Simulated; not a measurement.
# F6AgIn, r2SCAN: a self-consistent calculation at fixed positions

Program: an electronic-structure code (development build), plane waves with its own PAW datasets. The cell is a known structure type with other elements put in, at an estimated volume. It was generated, and needn't be a real material.

## Input

Lengths are in Å, energies in eV and positions fractional. Keys for the starting density, mixing and convergence are left out.

```yaml
crystal:
  lattice:
    - [5.18067, 0.0, 0.0]
    - [-2.517712, 4.58348, 0.0]
    - [0.068502, -2.733441, 4.894818]
  atoms:
    - { symbol: F, position: [0.2508, 0.8537, 0.7367] }
    - { symbol: F, position: [0.7492, 0.1463, 0.2633] }
    - { symbol: F, position: [0.5758, 0.4399, 0.7232] }
    - { symbol: F, position: [0.4242, 0.5601, 0.2768] }
    - { symbol: F, position: [0.8644, 0.1243, 0.7376] }
    - { symbol: F, position: [0.1356, 0.8757, 0.2624] }
    - { symbol: Ag, position: [0.0, 0.0, 0.0] }
    - { symbol: In, position: [0.5, 0.0, 0.5] }
kpoints:
  mp_grid: { grid: [4, 5, 4], shift: [0.5, 0.0, 0.5] }
magnetization:
  spin_polarized: false
scf:
  occupations: { method: gaussian, width: 0.0304 }
  lower_state_search: "off"
hamiltonian:
  pseudopotentials: { kind: paw }
  xc: r2scan
basis:
  ecutwfc: 500
```

## Result

- Free energy: -18071.0007 eV per cell, -2258.8751 eV per atom (its zero depends on the PAW datasets)
- Energy extrapolated to zero smearing: -18070.9995 eV per cell
- Valence electrons: 74
- k-points at the start of the run: 40
- Spin: not polarised

Electrons near each atom are the smooth valence density's integral over a sphere (radii in Å: F 0.96, Ag 1.40, In 1.40). The spheres may overlap, only waves up to 11 Å⁻¹ are summed, and the values aren't ionic charges.

| Atom | Electrons |
|---|---|
| F 1 | 6.72 |
| F 2 | 6.72 |
| F 3 | 6.74 |
| F 4 | 6.74 |
| F 5 | 6.72 |
| F 6 | 6.72 |
| Ag 7 | 17.80 |
| In 8 | 12.39 |

Long-wave Fourier components of the smooth valence density, as its integral over the cell times exp(-iG·r), in electrons:

| h k l | d, Å | Re | Im |
|---|---|---|---|
| 0 0 1 | 4.895 | 1.49 | 0.00 |
| 1 0 0 | 4.398 | 2.57 | 0.00 |
| 1 -1 0 | 4.299 | 3.15 | 0.00 |
| 0 1 -1 | 4.287 | 2.78 | 0.00 |
| 0 1 0 | 4.002 | 28.1 | 0.00 |
| 1 -1 1 | 3.803 | 26.8 | 0.00 |
| 1 0 -1 | 3.770 | 26.6 | 0.00 |
| 1 0 1 | 2.929 | 18.3 | 0.00 |
| 1 -1 -1 | 2.857 | 14.9 | 0.00 |
| 0 1 -2 | 2.775 | 15.4 | 0.00 |
| 1 1 -1 | 2.644 | 8.47 | 0.00 |
| 1 -2 1 | 2.611 | 1.06 | 0.00 |
| 2 -1 0 | 2.589 | 1.49 | 0.00 |
| 0 1 1 | 2.549 | 7.67 | 0.00 |

This state isn't known to be the ground state.
